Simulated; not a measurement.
# Cu2Sn2, PBE0: a self-consistent calculation at fixed positions

Program: an electronic-structure code (development build), plane waves with its own PAW datasets. The cell is a known structure type with other elements put in, at an estimated volume. It was generated, and needn't be a real material.

## Input

Lengths are in Å, energies in eV and positions fractional. Keys for the starting density, mixing and convergence are left out.

```yaml
crystal:
  lattice:
    - [2.936123, 2.145631, 0.0]
    - [2.936123, -2.145631, 0.0]
    - [1.077637, 0.0, -6.335759]
  atoms:
    - { symbol: Cu, position: [0.4968, 0.0032, 0.0] }
    - { symbol: Cu, position: [0.0032, 0.4968, 0.5] }
    - { symbol: Sn, position: [0.4056, 0.5714, 0.7463] }
    - { symbol: Sn, position: [0.5714, 0.4056, 0.2463] }
kpoints:
  mp_grid: { grid: [3, 3, 2], shift: [0, 0, 0] }
magnetization:
  spin_polarized: false
scf:
  occupations: { method: fermi_dirac }
hamiltonian:
  pseudopotentials: { kind: paw }
  xc: pbe0
basis:
  ecutwfc: 420
```

## Result

The hybrid ran on the mesh above. Its free energy and density were then corrected to a 5×5×3 mesh, by adding the change that a PBE run showed between the two meshes.

- Free energy: -25301.7843 eV per cell, -6325.4461 eV per atom (its zero depends on the PAW datasets)
- Valence electrons: 66
- k-points at the start of the run: 8
- Spin: not polarised

Electrons near each atom are the smooth valence density's integral over a sphere (radii in Å: Cu 1.40, Sn 1.40). The spheres may overlap, only waves up to 11 Å⁻¹ are summed, and the values aren't ionic charges.

| Atom | Electrons |
|---|---|
| Cu 1 | 18.86 |
| Cu 2 | 18.86 |
| Sn 3 | 12.42 |
| Sn 4 | 12.42 |

Long-wave Fourier components of the smooth valence density, as its integral over the cell times exp(-iG·r), in electrons:

| h k l | d, Å | Re | Im |
|---|---|---|---|
| 0 1 0 | 3.447 | -15.7 | -1.77 |
| 1 0 0 | 3.447 | -15.7 | -1.77 |
| 0 0 2 | 3.168 | 12.9 | -0.81 |
| 0 1 1 | 3.164 | 21.5 | -0.82 |
| 1 0 1 | 3.164 | -21.5 | 0.82 |
| 0 1 -1 | 2.909 | 36.7 | 0.38 |
| 1 0 -1 | 2.909 | -36.7 | -0.38 |
| 1 1 0 | 2.895 | -13.2 | 2.28 |
| 0 1 2 | 2.458 | 11.6 | 0.83 |
| 1 0 2 | 2.458 | 11.6 | 0.83 |
| 1 1 2 | 2.341 | -37.7 | -2.36 |
| 0 1 -2 | 2.225 | 10.2 | -0.23 |
| 1 0 -2 | 2.225 | 10.2 | -0.23 |
| 1 -1 0 | 2.146 | -18.2 | 0.00 |

This state isn't known to be the ground state.
